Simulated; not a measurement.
# Ge2BaV2, r2SCAN with spin-orbit coupling: a self-consistent calculation at fixed positions

Program: an electronic-structure code (development build), plane waves with its own PAW datasets. The cell is a known structure type with other elements put in, at an estimated volume. It was generated, and needn't be a real material.

## Input

Lengths are in Å, energies in eV and positions fractional. Keys for the starting density, mixing and convergence are left out.

```yaml
crystal:
  lattice:
    - [0.0, 4.065917, 0.0]
    - [4.065917, 0.0, 0.0]
    - [2.032959, 2.032959, -6.535148]
  atoms:
    - { symbol: Ge, position: [0.36237, 0.36237, 0.27526] }
    - { symbol: Ge, position: [0.63763, 0.63763, 0.72474] }
    - { symbol: Ba, position: [0.0, 0.0, 0.0] }
    - { symbol: V, position: [0.75, 0.25, 0.5], spin: 2, spin_axis: [0.0, 1.0, 0.0] }
    - { symbol: V, position: [0.25, 0.75, 0.5], spin: 2, spin_axis: [0.0, 1.0, 0.0] }
kpoints:
  mp_grid: { grid: [5, 5, 3], shift: [0.5, 0.5, 0.0] }
magnetization:
  noncollinear: true
  spin_orbit: true
scf:
  occupations: { method: fermi_dirac }
hamiltonian:
  pseudopotentials: { kind: paw_fr }
  xc: r2scan
basis:
  ecutwfc: 500
```

## Result

- Free energy: -20385.2936 eV per cell, -4077.0587 eV per atom (its zero depends on the PAW datasets)
- Energy extrapolated to zero smearing: -20385.2456 eV per cell
- Valence electrons: 64
- k-points at the start of the run: 38
- Spin: spinor wavefunctions
- Total spin moment of the cell: about (0.0, 2.0, 0.0) μB

Electrons near each atom are the smooth valence density's integral over a sphere (radii in Å: Ge 1.40, Ba 1.40, V 1.40). The spheres may overlap, only waves up to 11 Å⁻¹ are summed, and the values aren't ionic charges. The spin moments are the program's own, under a smooth weight round each atom that overlaps its neighbours', so an atom can show some of a neighbour's spin and they needn't add up to the total.

| Atom | Electrons | Spin moment (x, y, z), μB |
|---|---|---|
| Ge 1 | 13.24 | 0.00, -0.05, 0.00 |
| Ge 2 | 13.24 | 0.00, -0.05, 0.00 |
| Ba 3 | 7.37 | 0.00, 0.00, 0.00 |
| V 4 | 12.18 | 0.00, 0.88, 0.00 |
| V 5 | 12.18 | 0.00, 0.88, 0.00 |

Long-wave Fourier components of the smooth valence density, as its integral over the cell times exp(-iG·r), in electrons:

| h k l | d, Å | Re | Im |
|---|---|---|---|
| 0 0 1 | 6.535 | -19.8 | 0.00 |
| 0 1 0 | 3.882 | -9.34 | 0.00 |
| 1 0 0 | 3.882 | -9.34 | 0.00 |
| 0 1 1 | 3.882 | -9.34 | 0.00 |
| 1 0 1 | 3.882 | -9.34 | 0.00 |
| 0 0 2 | 3.268 | 2.05 | 0.00 |
| 0 1 2 | 2.973 | 19.9 | 0.00 |
| 0 1 -1 | 2.973 | 19.9 | 0.00 |
| 1 0 2 | 2.973 | 19.9 | 0.00 |
| 1 0 -1 | 2.973 | 19.9 | 0.00 |
| 1 1 1 | 2.875 | 6.10 | 0.00 |
| 1 -1 0 | 2.875 | 6.10 | 0.00 |
| 1 1 0 | 2.632 | 14.7 | 0.00 |
| 1 1 2 | 2.632 | 14.7 | 0.00 |

This state isn't known to be the ground state.
